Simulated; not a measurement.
# Eu2H2Si2Ga2, r2SCAN +U: a self-consistent calculation at fixed positions

Program: an electronic-structure code (development build), plane waves with its own PAW datasets. The cell is a known structure type with other elements put in, at an estimated volume. It was generated, and needn't be a real material.

## Input

Lengths are in Å, energies in eV and positions fractional. Keys for the starting density, mixing and convergence are left out.

```yaml
crystal:
  lattice:
    - [8.36067441, 0.0, 0.0]
    - [-2.0901686, 3.62027993, 0.0]
    - [0.0, 0.0, 5.12184788]
  atoms:
    - { symbol: Eu, position: [0.0, 0.0, 0.0], spin: 7.0 }
    - { symbol: Eu, position: [0.5, 0.0, 0.0], spin: -7.0 }
    - { symbol: H, position: [0.33335, 0.3333, 0.8759], spin: 0.0 }
    - { symbol: H, position: [0.83335, 0.3333, 0.8759], spin: 0.0 }
    - { symbol: Si, position: [0.16665, 0.6667, 0.4555], spin: 0.0 }
    - { symbol: Si, position: [0.66665, 0.6667, 0.4555], spin: 0.0 }
    - { symbol: Ga, position: [0.33335, 0.3333, 0.5423], spin: 0.0 }
    - { symbol: Ga, position: [0.83335, 0.3333, 0.5423], spin: 0.0 }
kpoints:
  mp_grid: { grid: [3, 5, 4], shift: [0.0, 0.0, 0.5] }
magnetization:
  spin_polarized: true
scf:
  occupations: { method: fermi_dirac }
hamiltonian:
  pseudopotentials: { kind: paw }
  xc: r2scan
  hubbard:
    projectors: all-electron-ortho-atomic
    sites: [{ species: Eu, l: f, u_eff: 6.4 }]
basis:
  ecutwfc: 500
```

## Result

- Free energy: -26454.5692 eV per cell, -3306.8211 eV per atom (its zero depends on the PAW datasets)
- Energy extrapolated to zero smearing: -26454.5681 eV per cell
- Valence electrons: 70
- k-points at the start of the run: 30
- Spin: collinear
- Total spin moment of the cell: about 0.0 μB

Electrons near each atom are the smooth valence density's integral over a sphere (radii in Å: Eu 1.40, H 0.66, Si 1.40, Ga 1.40). The spheres may overlap, only waves up to 11 Å⁻¹ are summed, and the values aren't ionic charges. The spin moments are the program's own, from other spheres that don't overlap.

| Atom | Electrons | Spin moment, μB |
|---|---|---|
| Eu 1 | 14.82 | 6.80 |
| Eu 2 | 14.82 | -6.80 |
| H 3 | 0.70 | 0.00 |
| H 4 | 0.70 | 0.00 |
| Si 5 | 3.34 | 0.00 |
| Si 6 | 3.34 | 0.00 |
| Ga 7 | 12.29 | 0.00 |
| Ga 8 | 12.29 | 0.00 |

Long-wave Fourier components of the smooth valence density, as its integral over the cell times exp(-iG·r), in electrons:

| h k l | d, Å | Re | Im |
|---|---|---|---|
| 0 0 1 | 5.122 | 1.56 | 5.66 |
| 0 1 0 | 3.620 | 9.97 | -15.6 |
| 2 0 0 | 3.620 | 9.97 | 15.6 |
| 2 -1 0 | 3.620 | 9.96 | -15.6 |
| 0 1 1 | 2.956 | 34.1 | 9.91 |
| 0 1 -1 | 2.956 | 23.0 | 15.0 |
| 2 0 1 | 2.956 | 23.0 | -15.0 |
| 2 0 -1 | 2.956 | 34.1 | -9.91 |
| 2 -1 1 | 2.956 | 34.1 | 9.90 |
| 2 -1 -1 | 2.956 | 23.0 | 15.0 |
| 0 0 2 | 2.561 | 32.1 | -6.53 |
| 0 1 2 | 2.091 | 1.53 | -7.64 |
| 0 1 -2 | 2.091 | 12.3 | -13.8 |
| 2 0 2 | 2.091 | 12.3 | 13.8 |

This state isn't known to be the ground state.
